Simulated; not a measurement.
# HgSnCu2S4, r2SCAN: a self-consistent calculation at fixed positions

Program: an electronic-structure code (development build), plane waves with its own PAW datasets. The cell matches entry 2312276 of the Crystallography Open Database, at 1.029 times its volume per atom.

## Input

Lengths are in Å, energies in eV and positions fractional. Keys for the starting density, mixing and convergence are left out.

```yaml
crystal:
  lattice:
    - [0.0, 5.632768, 0.0]
    - [5.632768, 0.0, 0.0]
    - [2.816384, 2.816384, -5.481546]
  atoms:
    - { symbol: Hg, position: [0.0, 0.0, 0.0] }
    - { symbol: Sn, position: [0.5, 0.5, 0.0] }
    - { symbol: Cu, position: [0.25, 0.75, 0.5] }
    - { symbol: Cu, position: [0.75, 0.25, 0.5] }
    - { symbol: S, position: [0.60342, 0.60342, 0.27356] }
    - { symbol: S, position: [0.39658, 0.87698, 0.72644] }
    - { symbol: S, position: [0.12302, 0.12302, 0.27356] }
    - { symbol: S, position: [0.87698, 0.39658, 0.72644] }
kpoints:
  mp_grid: { grid: [4, 4, 4], shift: [0.0, 0.0, 0.5] }
magnetization:
  spin_polarized: false
scf:
  occupations: { method: fermi_dirac }
  lower_state_search: "off"
hamiltonian:
  pseudopotentials: { kind: paw }
  xc: r2scan
basis:
  ecutwfc: 500
```

## Result

- Free energy: -36755.2373 eV per cell, -4594.4047 eV per atom (its zero depends on the PAW datasets)
- Energy extrapolated to zero smearing: -36755.2349 eV per cell
- Valence electrons: 96
- k-points at the start of the run: 11
- Spin: not polarised

Electrons near each atom are the smooth valence density's integral over a sphere (radii in Å: Hg 1.40, Sn 1.40, Cu 1.40, S 1.32). The spheres may overlap, only waves up to 11 Å⁻¹ are summed, and the values aren't ionic charges.

| Atom | Electrons |
|---|---|
| Hg 1 | 18.58 |
| Sn 2 | 12.30 |
| Cu 3 | 18.60 |
| Cu 4 | 18.60 |
| S 5 | 5.41 |
| S 6 | 5.41 |
| S 7 | 5.41 |
| S 8 | 5.41 |

Long-wave Fourier components of the smooth valence density, as its integral over the cell times exp(-iG·r), in electrons:

| h k l | d, Å | Re | Im |
|---|---|---|---|
| 0 0 1 | 5.481 | -9.02 | 0.00 |
| 0 1 0 | 5.010 | 4.85 | 0.00 |
| 0 1 1 | 5.010 | 4.85 | 0.00 |
| 1 0 0 | 5.010 | 4.85 | 0.00 |
| 1 0 1 | 5.010 | 4.85 | 0.00 |
| 1 1 1 | 3.983 | -7.49 | 0.00 |
| 1 -1 0 | 3.983 | -7.49 | 0.00 |
| 1 1 0 | 3.222 | 51.8 | -11.6 |
| 1 1 2 | 3.222 | 51.8 | 11.6 |
| 1 -1 1 | 3.222 | 51.8 | -11.6 |
| 1 -1 -1 | 3.222 | 51.8 | 11.6 |
| 0 1 2 | 3.066 | 5.12 | 0.00 |
| 0 1 -1 | 3.066 | 5.12 | 0.00 |
| 1 0 2 | 3.066 | 5.12 | 0.00 |

This state isn't known to be the ground state.
